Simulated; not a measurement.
# Gd2Pd2, PBE: a self-consistent calculation at fixed positions

Program: an electronic-structure code (development build), plane waves with its own PAW datasets. The cell is disordered. It was generated, and needn't be a real material.

## Input

Lengths are in Å, energies in eV and positions fractional. Keys for the starting density, mixing and convergence are left out.

```yaml
crystal:
  lattice:
    - [5.308466, -0.55568, -0.181491]
    - [-0.240434, 4.250793, -1.104719]
    - [0.584766, -0.221257, 4.139906]
  atoms:
    - { symbol: Gd, position: [0.100891, 0.874133, 0.956724] }
    - { symbol: Gd, position: [0.367105, 0.504853, 0.329667] }
    - { symbol: Pd, position: [0.690103, 0.067764, 0.427265] }
    - { symbol: Pd, position: [0.809653, 0.34017, 0.994009] }
kpoints:
  mp_grid: { grid: [4, 4, 5], shift: [0.5, 0.0, 0.5] }
magnetization:
  spin_polarized: false
scf:
  occupations: { method: fermi_dirac }
  lower_state_search: "off"
hamiltonian:
  pseudopotentials: { kind: paw }
  xc: pbe
basis:
  ecutwfc: 420
```

## Result

- Free energy: -32596.4659 eV per cell, -8149.1165 eV per atom (its zero depends on the PAW datasets)
- Energy extrapolated to zero smearing: -32595.7402 eV per cell
- Valence electrons: 72
- k-points at the start of the run: 40
- Spin: not polarised

Electrons near each atom are the smooth valence density's integral over a sphere (radii in Å: Gd 1.40, Pd 1.40). The spheres may overlap, only waves up to 11 Å⁻¹ are summed, and the values aren't ionic charges.

| Atom | Electrons |
|---|---|
| Gd 1 | 16.09 |
| Gd 2 | 16.07 |
| Pd 3 | 17.46 |
| Pd 4 | 17.57 |

Long-wave Fourier components of the smooth valence density, as its integral over the cell times exp(-iG·r), in electrons:

| h k l | d, Å | Re | Im |
|---|---|---|---|
| 1 0 0 | 5.270 | 1.95 | 9.32 |
| 0 1 0 | 4.157 | 1.43 | -8.12 |
| 0 0 1 | 3.975 | 7.63 | -13.5 |
| 1 -1 0 | 3.470 | -12.6 | 3.84 |
| 0 1 -1 | 3.423 | 0.05 | -5.27 |
| 1 0 1 | 3.286 | 20.3 | 10.0 |
| 1 -1 1 | 3.103 | 8.01 | -26.4 |
| 1 1 0 | 3.090 | 25.6 | 11.7 |
| 1 0 -1 | 3.072 | 20.9 | -11.9 |
| 1 1 -1 | 2.683 | 0.99 | -16.6 |
| 2 0 0 | 2.635 | -13.3 | 0.30 |
| 0 1 1 | 2.524 | -6.05 | 6.62 |
| 2 -1 0 | 2.356 | -7.97 | -32.9 |
| 1 -1 -1 | 2.301 | -14.7 | -16.1 |

This state isn't known to be the ground state.
